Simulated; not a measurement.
# O4Mn4As4, a composed functional: a self-consistent calculation at fixed positions

Program: an electronic-structure code (development build), plane waves with its own PAW datasets. The cell is a known structure type with other elements put in, at an estimated volume. It was generated, and needn't be a real material.

## Input

Lengths are in Å, energies in eV and positions fractional. Keys for the starting density, mixing and convergence are left out.

```yaml
crystal:
  lattice:
    - [6.022681, 0.0, 0.0]
    - [0.0, 3.582791, 0.0]
    - [0.0, 0.0, 6.881347]
  atoms:
    - { symbol: O, position: [0.02493, 0.25, 0.67299] }
    - { symbol: O, position: [0.47507, 0.75, 0.17299] }
    - { symbol: O, position: [0.52493, 0.25, 0.82701] }
    - { symbol: O, position: [0.97507, 0.75, 0.32701] }
    - { symbol: Mn, position: [0.14738, 0.25, 0.06272] }
    - { symbol: Mn, position: [0.35262, 0.75, 0.56272] }
    - { symbol: Mn, position: [0.64738, 0.25, 0.43728] }
    - { symbol: Mn, position: [0.85262, 0.75, 0.93728] }
    - { symbol: As, position: [0.27439, 0.25, 0.37711] }
    - { symbol: As, position: [0.22561, 0.75, 0.87711] }
    - { symbol: As, position: [0.77439, 0.25, 0.12289] }
    - { symbol: As, position: [0.72561, 0.75, 0.62289] }
kpoints:
  mp_grid: { grid: [3, 5, 3], shift: [0.5, 0.5, 0.5] }
magnetization:
  spin_polarized: false
scf:
  occupations: { method: fermi_dirac }
  lower_state_search: "off"
hamiltonian:
  pseudopotentials: { kind: paw }
  xc:
    exchange: { pbe: { weight: 1.0, kappa: 0.867, mu: 0.1372 } }
    correlation: lda
basis:
  ecutwfc: 420
```

## Result

- Free energy: -37249.9176 eV per cell, -3104.1598 eV per atom (its zero depends on the PAW datasets)
- Energy extrapolated to zero smearing: -37249.7366 eV per cell
- Valence electrons: 144
- k-points at the start of the run: 12
- Spin: not polarised

Electrons near each atom are the smooth valence density's integral over a sphere (radii in Å: O 0.95, Mn 1.40, As 1.40). The spheres may overlap, only waves up to 11 Å⁻¹ are summed, and the values aren't ionic charges.

| Atom | Electrons |
|---|---|
| O 1 | 5.41 |
| O 2 | 5.41 |
| O 3 | 5.41 |
| O 4 | 5.41 |
| Mn 5 | 15.05 |
| Mn 6 | 15.05 |
| Mn 7 | 15.05 |
| Mn 8 | 15.05 |
| As 9 | 14.47 |
| As 10 | 14.47 |
| As 11 | 14.47 |
| As 12 | 14.47 |

Long-wave Fourier components of the smooth valence density, as its integral over the cell times exp(-iG·r), in electrons:

| h k l | d, Å | Re | Im |
|---|---|---|---|
| 1 0 1 | 4.532 | 23.7 | 0.00 |
| 1 0 -1 | 4.532 | 23.7 | 0.00 |
| 0 0 2 | 3.441 | 22.2 | 0.00 |
| 0 1 1 | 3.178 | -29.3 | 0.00 |
| 0 1 -1 | 3.178 | 29.3 | 0.00 |
| 2 0 0 | 3.011 | -32.8 | 0.00 |
| 1 0 2 | 2.987 | 13.8 | 0.00 |
| 1 0 -2 | 2.987 | -13.8 | 0.00 |
| 1 1 1 | 2.811 | -1.14 | 0.00 |
| 1 1 -1 | 2.811 | -1.14 | 0.00 |
| 1 -1 1 | 2.811 | 1.14 | 0.00 |
| 1 -1 -1 | 2.811 | 1.14 | 0.00 |
| 2 0 1 | 2.759 | -2.04 | 0.00 |
| 2 0 -1 | 2.759 | 2.04 | 0.00 |

This state isn't known to be the ground state.
